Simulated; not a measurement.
# Pb8Sr4Al8, a composed functional: a self-consistent calculation at fixed positions

Program: an electronic-structure code (development build), plane waves with its own PAW datasets. The cell is strained, with displaced atoms. It was generated, and needn't be a real material.

## Input

Lengths are in Å, energies in eV and positions fractional. Keys for the starting density, mixing and convergence are left out.

```yaml
crystal:
  lattice:
    - [2.206383, 6.600395, 5.512828]
    - [8.826923, 0.01914, -0.023439]
    - [2.226218, 2.189993, -5.508611]
  atoms:
    - { symbol: Pb, position: [0.207578, 0.055983, 0.447466] }
    - { symbol: Pb, position: [0.17647, 0.601139, 0.437746] }
    - { symbol: Pb, position: [0.702605, 0.328815, 0.975858] }
    - { symbol: Pb, position: [0.695288, 0.810216, 0.959705] }
    - { symbol: Pb, position: [0.274259, 0.174865, 0.034112] }
    - { symbol: Pb, position: [0.31461, 0.645957, 0.068056] }
    - { symbol: Pb, position: [0.779888, 0.454554, 0.559815] }
    - { symbol: Pb, position: [0.813288, 0.913898, 0.552659] }
    - { symbol: Sr, position: [0.006886, 0.985613, 0.016378] }
    - { symbol: Sr, position: [0.982351, 0.526906, 0.960512] }
    - { symbol: Sr, position: [0.532137, 0.247751, 0.554484] }
    - { symbol: Sr, position: [0.511947, 0.723894, 0.505256] }
    - { symbol: Al, position: [0.372505, 0.410758, 0.894848] }
    - { symbol: Al, position: [0.380429, 0.932417, 0.868264] }
    - { symbol: Al, position: [0.870966, 0.149727, 0.408471] }
    - { symbol: Al, position: [0.879341, 0.698125, 0.350373] }
    - { symbol: Al, position: [0.091257, 0.321552, 0.581555] }
    - { symbol: Al, position: [0.085801, 0.835341, 0.583042] }
    - { symbol: Al, position: [0.649362, 0.042063, 0.164863] }
    - { symbol: Al, position: [0.628084, 0.585993, 0.092439] }
kpoints:
  mp_grid: { grid: [3, 3, 3], shift: [0.0, 0.5, 0.5] }
magnetization:
  spin_polarized: false
scf:
  occupations: { method: fermi_dirac, width: 0.0603 }
  lower_state_search: "off"
hamiltonian:
  pseudopotentials: { kind: paw }
  xc: { exchange: rpbe, correlation: pbe }
basis:
  ecutwfc: 420
```

## Result

- Free energy: -113883.4511 eV per cell, -5694.1726 eV per atom (its zero depends on the PAW datasets)
- Energy extrapolated to zero smearing: -113883.4179 eV per cell
- Valence electrons: 176
- k-points at the start of the run: 14
- Spin: not polarised

Electrons near each atom are the smooth valence density's integral over a sphere (radii in Å: Pb 1.40, Sr 1.40, Al 1.40). The spheres may overlap, only waves up to 11 Å⁻¹ are summed, and the values aren't ionic charges.

| Atom | Electrons |
|---|---|
| Pb 1 | 12.51 |
| Pb 2 | 12.52 |
| Pb 3 | 12.52 |
| Pb 4 | 12.74 |
| Pb 5 | 12.47 |
| Pb 6 | 12.41 |
| Pb 7 | 12.51 |
| Pb 8 | 12.87 |
| Sr 9 | 8.17 |
| Sr 10 | 8.18 |
| Sr 11 | 8.13 |
| Sr 12 | 8.21 |
| Al 13 | 2.32 |
| Al 14 | 2.31 |
| Al 15 | 2.66 |
| Al 16 | 2.66 |
| Al 17 | 2.18 |
| Al 18 | 2.69 |
| Al 19 | 2.46 |
| Al 20 | 2.77 |

Long-wave Fourier components of the smooth valence density, as its integral over the cell times exp(-iG·r), in electrons:

| h k l | d, Å | Re | Im |
|---|---|---|---|
| 1 0 0 | 8.167 | 2.50 | 4.63 |
| 0 1 0 | 7.742 | -2.87 | 8.15 |
| 1 1 0 | 6.948 | 2.49 | -1.58 |
| 0 1 1 | 5.891 | 0.92 | -6.29 |
| 0 0 1 | 5.622 | 0.65 | 0.38 |
| 1 0 -1 | 5.507 | 14.7 | 0.32 |
| 1 -1 -1 | 4.931 | -1.32 | 4.05 |
| 1 -1 0 | 4.842 | 5.70 | -6.94 |
| 1 1 1 | 4.638 | -2.60 | -6.90 |
| 2 1 0 | 4.275 | -3.66 | 3.88 |
| 1 1 -1 | 4.145 | -3.29 | 3.52 |
| 0 2 1 | 4.104 | -36.9 | 0.18 |
| 1 2 0 | 4.089 | -20.1 | -2.38 |
| 2 0 0 | 4.083 | -36.8 | -6.13 |

This state isn't known to be the ground state.
